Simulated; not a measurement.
# O6Sr2CuCa, PBE +U: a self-consistent calculation at fixed positions

Program: an electronic-structure code (development build), plane waves with its own PAW datasets. The cell is a slab in vacuum. It was generated, and needn't be a real material.

## Input

Lengths are in Å, energies in eV and positions fractional. Keys for the starting density, mixing and convergence are left out.

```yaml
crystal:
  lattice:
    - [5.939966, 0.0, 0.0]
    - [2.643455, -5.023855, 0.0]
    - [0.0, 0.0, 15.428027]
  atoms:
    - { symbol: O, position: [0.660094, 0.111534, 0.101397] }
    - { symbol: O, position: [0.889029, 0.516095, 0.274771] }
    - { symbol: Sr, position: [0.888057, 0.017152, 0.265637] }
    - { symbol: Sr, position: [0.592984, 0.67065, 0.104276] }
    - { symbol: O, position: [0.105816, 0.115797, 0.116671] }
    - { symbol: O, position: [0.079113, 0.619649, 0.104472] }
    - { symbol: O, position: [0.386472, 0.539953, 0.249633] }
    - { symbol: O, position: [0.432631, 0.043016, 0.275784] }
    - { symbol: Cu, position: [0.265873, 0.294569, 0.18142], spin: 1.0 }
    - { symbol: Ca, position: [0.955085, 0.959082, 0.039363] }
kpoints:
  mp_grid: { grid: [4, 4, 1], shift: [0.0, 0.5, 0.0] }
magnetization:
  spin_polarized: true
scf:
  occupations: { method: fermi_dirac }
hamiltonian:
  pseudopotentials: { kind: paw }
  xc: pbe
  hubbard:
    projectors: all-electron-ortho-atomic
    sites: [{ species: Cu, l: d, u_eff: 6.89 }]
basis:
  ecutwfc: 420
```

## Result

- Free energy: -18928.0804 eV per cell, -1892.8080 eV per atom (its zero depends on the PAW datasets)
- Energy extrapolated to zero smearing: -18927.9705 eV per cell
- Valence electrons: 85
- k-points at the start of the run: 8
- Spin: collinear
- Total spin moment of the cell: about -3.0 μB

Electrons near each atom are the smooth valence density's integral over a sphere (radii in Å: O 0.95, Sr 1.40, Cu 1.40, Ca 1.40). The spheres may overlap, only waves up to 11 Å⁻¹ are summed, and the values aren't ionic charges. The spin moments are the program's own, from other spheres that don't overlap.

| Atom | Electrons | Spin moment, μB |
|---|---|---|
| O 1 | 5.63 | -0.19 |
| O 2 | 5.27 | -1.09 |
| Sr 3 | 7.91 | 0.01 |
| Sr 4 | 7.94 | 0.01 |
| O 5 | 5.61 | -0.05 |
| O 6 | 5.54 | -0.20 |
| O 7 | 5.32 | -0.78 |
| O 8 | 5.36 | -0.66 |
| Cu 9 | 18.73 | 0.24 |
| Ca 10 | 9.72 | -0.01 |

Eigenvalues of the Hubbard occupation matrices (spin up; spin down):

- Cu 9 3d: 0.86 0.94 0.99 1.00 1.00; 0.56 0.99 1.00 1.00 1.00

Long-wave Fourier components of the smooth valence density, as its integral over the cell times exp(-iG·r), in electrons:

| h k l | d, Å | Re | Im |
|---|---|---|---|
| 0 0 1 | 15.428 | 35.9 | -64.0 |
| 0 0 2 | 7.714 | -23.2 | -38.3 |
| 1 0 0 | 5.257 | 6.68 | -9.99 |
| 0 0 3 | 5.143 | -13.5 | -0.43 |
| 0 1 0 | 5.024 | 5.34 | -12.0 |
| 1 0 1 | 4.976 | -4.97 | -4.63 |
| 1 0 -1 | 4.976 | 17.6 | -2.14 |
| 1 1 0 | 4.966 | -9.05 | 11.1 |
| 0 1 1 | 4.777 | -7.67 | -2.40 |
| 0 1 -1 | 4.777 | 18.3 | -2.79 |
| 1 1 1 | 4.727 | 7.99 | 18.0 |
| 1 1 -1 | 4.727 | -7.29 | -6.16 |
| 1 0 2 | 4.344 | -3.87 | 9.32 |
| 1 0 -2 | 4.344 | 16.9 | 14.0 |

This state isn't known to be the ground state.
